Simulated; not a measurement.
# Tl6Y2, PBEsol: a self-consistent calculation at fixed positions

Program: an electronic-structure code (development build), plane waves with its own PAW datasets. The cell is strained, with displaced atoms. It was generated, and needn't be a real material.

## Input

Lengths are in Å, energies in eV and positions fractional. Keys for the starting density, mixing and convergence are left out.

```yaml
crystal:
  lattice:
    - [9.214044, 0.061119, 0.149266]
    - [0.030559, 4.666343, 0.117472]
    - [0.074633, 0.117472, 4.741846]
  atoms:
    - { symbol: Tl, position: [0.044501, 0.492629, 0.481247] }
    - { symbol: Tl, position: [0.538974, 0.559482, 0.500005] }
    - { symbol: Tl, position: [0.258284, 0.076043, 0.446808] }
    - { symbol: Tl, position: [0.770862, 0.013379, 0.536409] }
    - { symbol: Tl, position: [0.257438, 0.465479, 0.015399] }
    - { symbol: Tl, position: [0.751667, 0.54082, 0.986792] }
    - { symbol: "Y", position: [0.99841, 0.057138, 0.991394] }
    - { symbol: "Y", position: [0.502181, 0.963824, 0.984811] }
kpoints:
  mp_grid: { grid: [2, 4, 4], shift: [0.5, 0.5, 0.0] }
magnetization:
  spin_polarized: false
scf:
  occupations: { method: fermi_dirac }
  lower_state_search: "off"
hamiltonian:
  pseudopotentials: { kind: paw }
  xc: pbesol
basis:
  ecutwfc: 420
```

## Result

- Free energy: -75365.0008 eV per cell, -9420.6251 eV per atom (its zero depends on the PAW datasets)
- Energy extrapolated to zero smearing: -75364.9296 eV per cell
- Valence electrons: 100
- k-points at the start of the run: 16
- Spin: not polarised

Electrons near each atom are the smooth valence density's integral over a sphere (radii in Å: Tl 1.40, Y 1.40). The spheres may overlap, only waves up to 11 Å⁻¹ are summed, and the values aren't ionic charges.

| Atom | Electrons |
|---|---|
| Tl 1 | 11.42 |
| Tl 2 | 11.39 |
| Tl 3 | 11.46 |
| Tl 4 | 11.38 |
| Tl 5 | 11.47 |
| Tl 6 | 11.41 |
| Y 7 | 8.88 |
| Y 8 | 8.89 |

Long-wave Fourier components of the smooth valence density, as its integral over the cell times exp(-iG·r), in electrons:

| h k l | d, Å | Re | Im |
|---|---|---|---|
| 1 0 0 | 9.210 | 0.40 | -0.24 |
| 0 0 1 | 4.736 | -3.36 | -1.11 |
| 0 1 0 | 4.662 | -4.75 | -2.76 |
| 2 0 0 | 4.605 | -6.31 | -5.06 |
| 1 0 1 | 4.266 | -7.97 | -0.57 |
| 1 1 0 | 4.180 | -8.33 | -5.97 |
| 1 0 -1 | 4.159 | 6.09 | 1.12 |
| 1 -1 0 | 4.139 | 8.86 | 9.15 |
| 0 1 1 | 3.408 | -4.43 | 2.46 |
| 2 0 1 | 3.355 | -3.13 | 6.85 |
| 2 1 0 | 3.296 | 0.79 | 14.3 |
| 2 -1 0 | 3.257 | -2.90 | 3.85 |
| 2 0 -1 | 3.251 | -1.95 | 4.65 |
| 0 1 -1 | 3.243 | -1.65 | -0.24 |

This state isn't known to be the ground state.
